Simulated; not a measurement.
# O6Ti2Fe2, PBE: a self-consistent calculation at fixed positions

Program: an electronic-structure code (development build), plane waves with its own PAW datasets. The cell is a known structure type with other elements put in, at an estimated volume. It was generated, and needn't be a real material.

## Input

Lengths are in Å, energies in eV and positions fractional. Keys for the starting density, mixing and convergence are left out.

```yaml
crystal:
  lattice:
    - [5.449855, 0.0, 0.0]
    - [-2.323944, 4.464259, 0.0]
    - [0.0, -2.837013, 4.157127]
  atoms:
    - { symbol: O, position: [0.735, 0.177, 0.221] }
    - { symbol: O, position: [0.735, 0.514, 0.956] }
    - { symbol: O, position: [0.735, 0.779, 0.558] }
    - { symbol: O, position: [0.265, 0.823, 0.779] }
    - { symbol: O, position: [0.265, 0.486, 0.044] }
    - { symbol: O, position: [0.265, 0.221, 0.442] }
    - { symbol: Ti, position: [0.4395, 0.293, 0.1465], spin: 1.0 }
    - { symbol: Ti, position: [0.5605, 0.707, 0.8535], spin: -1.0 }
    - { symbol: Fe, position: [0.0647, 0.7098, 0.3549], spin: -4.0 }
    - { symbol: Fe, position: [0.9353, 0.2902, 0.6451], spin: 4.0 }
kpoints:
  mp_grid: { grid: [4, 5, 4], shift: [0.0, 0.5, 0.0] }
magnetization:
  spin_polarized: true
scf:
  occupations: { method: fermi_dirac }
hamiltonian:
  pseudopotentials: { kind: paw }
  xc: pbe
basis:
  ecutwfc: 420
```

## Result

- Free energy: -17371.9238 eV per cell, -1737.1924 eV per atom (its zero depends on the PAW datasets)
- Energy extrapolated to zero smearing: -17371.8503 eV per cell
- Valence electrons: 92
- k-points at the start of the run: 42
- Spin: collinear
- Total spin moment of the cell: about -8.0 μB

Electrons near each atom are the smooth valence density's integral over a sphere (radii in Å: O 0.95, Ti 1.40, Fe 1.40). The spheres may overlap, only waves up to 11 Å⁻¹ are summed, and the values aren't ionic charges. The spin moments are the program's own, from other spheres that don't overlap.

| Atom | Electrons | Spin moment, μB |
|---|---|---|
| O 1 | 5.78 | -0.09 |
| O 2 | 5.78 | -0.09 |
| O 3 | 5.78 | -0.09 |
| O 4 | 5.78 | -0.09 |
| O 5 | 5.78 | -0.09 |
| O 6 | 5.78 | -0.09 |
| Ti 7 | 12.28 | -0.04 |
| Ti 8 | 12.28 | -0.04 |
| Fe 9 | 15.55 | -3.35 |
| Fe 10 | 15.55 | -3.35 |

Long-wave Fourier components of the smooth valence density, as its integral over the cell times exp(-iG·r), in electrons:

| h k l | d, Å | Re | Im |
|---|---|---|---|
| 1 0 0 | 4.611 | 4.48 | 0.00 |
| 1 -1 0 | 4.157 | -3.09 | 0.00 |
| 0 1 -1 | 4.157 | -3.09 | 0.00 |
| 0 0 1 | 4.157 | -3.09 | 0.00 |
| 1 0 -1 | 3.687 | -14.4 | 0.00 |
| 0 1 0 | 3.687 | -14.4 | 0.00 |
| 1 -1 1 | 3.687 | -14.4 | 0.00 |
| 2 -1 0 | 2.709 | -27.2 | 0.00 |
| 1 1 -1 | 2.709 | -27.2 | 0.00 |
| 1 0 1 | 2.709 | -27.2 | 0.00 |
| 0 1 -2 | 2.517 | 21.5 | 0.00 |
| 1 -2 1 | 2.517 | 21.5 | 0.00 |
| 1 -1 -1 | 2.517 | 21.5 | 0.00 |
| 2 0 -1 | 2.336 | 0.64 | 0.00 |

This state isn't known to be the ground state.
